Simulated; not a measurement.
# Se6Pt4, a composed functional: a self-consistent calculation at fixed positions

Program: an electronic-structure code (development build), plane waves with its own PAW datasets. The cell is a known structure type with other elements put in, at an estimated volume, with no exact symmetry. It was generated, and needn't be a real material.

## Input

Lengths are in Å, energies in eV and positions fractional. Keys for the starting density, mixing and convergence are left out.

```yaml
crystal:
  lattice:
    - [-0.03709763, 7.20933882, 0.14601889]
    - [6.07440192, -3.63686101, -0.14493803]
    - [3.99796903, -0.15683447, -6.42727295]
  atoms:
    - { symbol: Se, position: [0.752687, 0.344661, 0.997991] }
    - { symbol: Se, position: [0.58007, 0.313483, 0.521269] }
    - { symbol: Se, position: [0.108994, 0.019719, 0.986628] }
    - { symbol: Se, position: [0.927344, 0.995971, 0.494686] }
    - { symbol: Se, position: [0.40569, 0.645195, 0.010903] }
    - { symbol: Se, position: [0.239826, 0.649115, 0.50686] }
    - { symbol: Pt, position: [0.452075, 0.067501, 0.894876] }
    - { symbol: Pt, position: [0.613638, 0.064781, 0.380888] }
    - { symbol: Pt, position: [0.115312, 0.422003, 0.854928] }
    - { symbol: Pt, position: [0.303196, 0.405753, 0.383117] }
kpoints:
  mp_grid: { grid: [3, 4, 3], shift: [0.0, 0.5, 0.0] }
magnetization:
  spin_polarized: false
scf:
  occupations: { method: fermi_dirac }
  lower_state_search: "off"
hamiltonian:
  pseudopotentials: { kind: paw }
  xc: { exchange: b88, correlation: lda }
basis:
  ecutwfc: 420
```

## Result

- Free energy: -83730.2251 eV per cell, -8373.0225 eV per atom (its zero depends on the PAW datasets)
- Energy extrapolated to zero smearing: -83730.0578 eV per cell
- Valence electrons: 168
- k-points at the start of the run: 18
- Spin: not polarised

Electrons near each atom are the smooth valence density's integral over a sphere (radii in Å: Se 1.40, Pt 1.40). The spheres may overlap, only waves up to 11 Å⁻¹ are summed, and the values aren't ionic charges.

| Atom | Electrons |
|---|---|
| Se 1 | 15.04 |
| Se 2 | 15.09 |
| Se 3 | 14.97 |
| Se 4 | 14.86 |
| Se 5 | 15.09 |
| Se 6 | 15.26 |
| Pt 7 | 17.04 |
| Pt 8 | 16.93 |
| Pt 9 | 17.10 |
| Pt 10 | 17.01 |

Long-wave Fourier components of the smooth valence density, as its integral over the cell times exp(-iG·r), in electrons:

| h k l | d, Å | Re | Im |
|---|---|---|---|
| 0 0 1 | 6.375 | -1.10 | 3.32 |
| 1 0 0 | 5.923 | -19.3 | -23.2 |
| 1 -1 0 | 5.850 | -18.8 | 16.6 |
| 0 1 1 | 5.782 | 0.99 | -2.82 |
| 1 -1 -1 | 5.309 | -16.5 | -0.36 |
| 1 0 1 | 5.105 | 13.3 | 2.94 |
| 0 1 0 | 5.104 | -0.30 | -30.7 |
| 1 0 -1 | 3.839 | -1.82 | -16.2 |
| 0 1 2 | 3.763 | 26.4 | 3.48 |
| 1 -1 1 | 3.722 | -1.13 | -16.7 |
| 2 -1 0 | 3.602 | 57.9 | -2.47 |
| 1 -2 -1 | 3.538 | -4.28 | -59.2 |
| 1 1 1 | 3.506 | 1.32 | -63.3 |
| 1 -1 -2 | 3.316 | 13.0 | 6.41 |

This state isn't known to be the ground state.
